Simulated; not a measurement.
# K4Br4, PBE: a self-consistent calculation at fixed positions

Program: an electronic-structure code (development build), plane waves with its own PAW datasets. The cell is strained, with displaced atoms. It was generated, and needn't be a real material.

## Input

Lengths are in Å, energies in eV and positions fractional. Keys for the starting density, mixing and convergence are left out.

```yaml
crystal:
  lattice:
    - [-6.72526, 3.34095, 3.20803]
    - [3.358343, -3.416836, 6.483371]
    - [3.336799, 3.324622, -0.035335]
  atoms:
    - { symbol: K, position: [0.991233, 0.992281, 0.999448] }
    - { symbol: K, position: [0.034733, 0.556911, 0.49738] }
    - { symbol: K, position: [0.490156, 0.768488, 0.221095] }
    - { symbol: K, position: [0.524334, 0.226889, 0.660162] }
    - { symbol: Br, position: [0.295105, 0.35151, 0.103573] }
    - { symbol: Br, position: [0.257211, 0.910329, 0.653234] }
    - { symbol: Br, position: [0.732167, 0.103323, 0.387746] }
    - { symbol: Br, position: [0.771819, 0.575791, 0.924692] }
kpoints:
  mp_grid: { grid: [3, 3, 4], shift: [0.5, 0.0, 0.5] }
magnetization:
  spin_polarized: false
scf:
  occupations: { method: fermi_dirac }
  lower_state_search: "off"
hamiltonian:
  pseudopotentials: { kind: paw }
  xc: pbe
basis:
  ecutwfc: 420
```

## Result

- Free energy: -17296.9487 eV per cell, -2162.1186 eV per atom (its zero depends on the PAW datasets)
- Energy extrapolated to zero smearing: -17296.9487 eV per cell
- Valence electrons: 64
- k-points at the start of the run: 18
- Spin: not polarised

Electrons near each atom are the smooth valence density's integral over a sphere (radii in Å: K 1.40, Br 1.40). The spheres may overlap, only waves up to 11 Å⁻¹ are summed, and the values aren't ionic charges.

| Atom | Electrons |
|---|---|
| K 1 | 7.82 |
| K 2 | 7.85 |
| K 3 | 7.84 |
| K 4 | 7.92 |
| Br 5 | 6.09 |
| Br 6 | 6.14 |
| Br 7 | 6.15 |
| Br 8 | 6.11 |

Long-wave Fourier components of the smooth valence density, as its integral over the cell times exp(-iG·r), in electrons:

| h k l | d, Å | Re | Im |
|---|---|---|---|
| 0 1 0 | 7.876 | 3.52 | 0.47 |
| 1 0 0 | 7.617 | -2.01 | -0.39 |
| 1 -1 0 | 6.172 | -3.35 | -4.88 |
| 1 1 0 | 4.971 | -0.20 | 4.41 |
| 1 0 -1 | 4.515 | 1.68 | -1.36 |
| 0 0 1 | 4.484 | -0.62 | -0.89 |
| 0 1 -1 | 4.028 | -3.34 | 1.46 |
| 1 -1 -1 | 4.007 | 2.61 | 4.65 |
| 0 2 0 | 3.938 | 3.16 | -3.43 |
| 1 -2 0 | 3.849 | 8.06 | 6.07 |
| 1 1 -1 | 3.833 | 6.17 | -9.34 |
| 2 0 0 | 3.808 | 7.53 | -0.15 |
| 0 1 1 | 3.778 | 6.23 | 2.86 |
| 2 -1 0 | 3.757 | 2.49 | -3.49 |

This state isn't known to be the ground state.
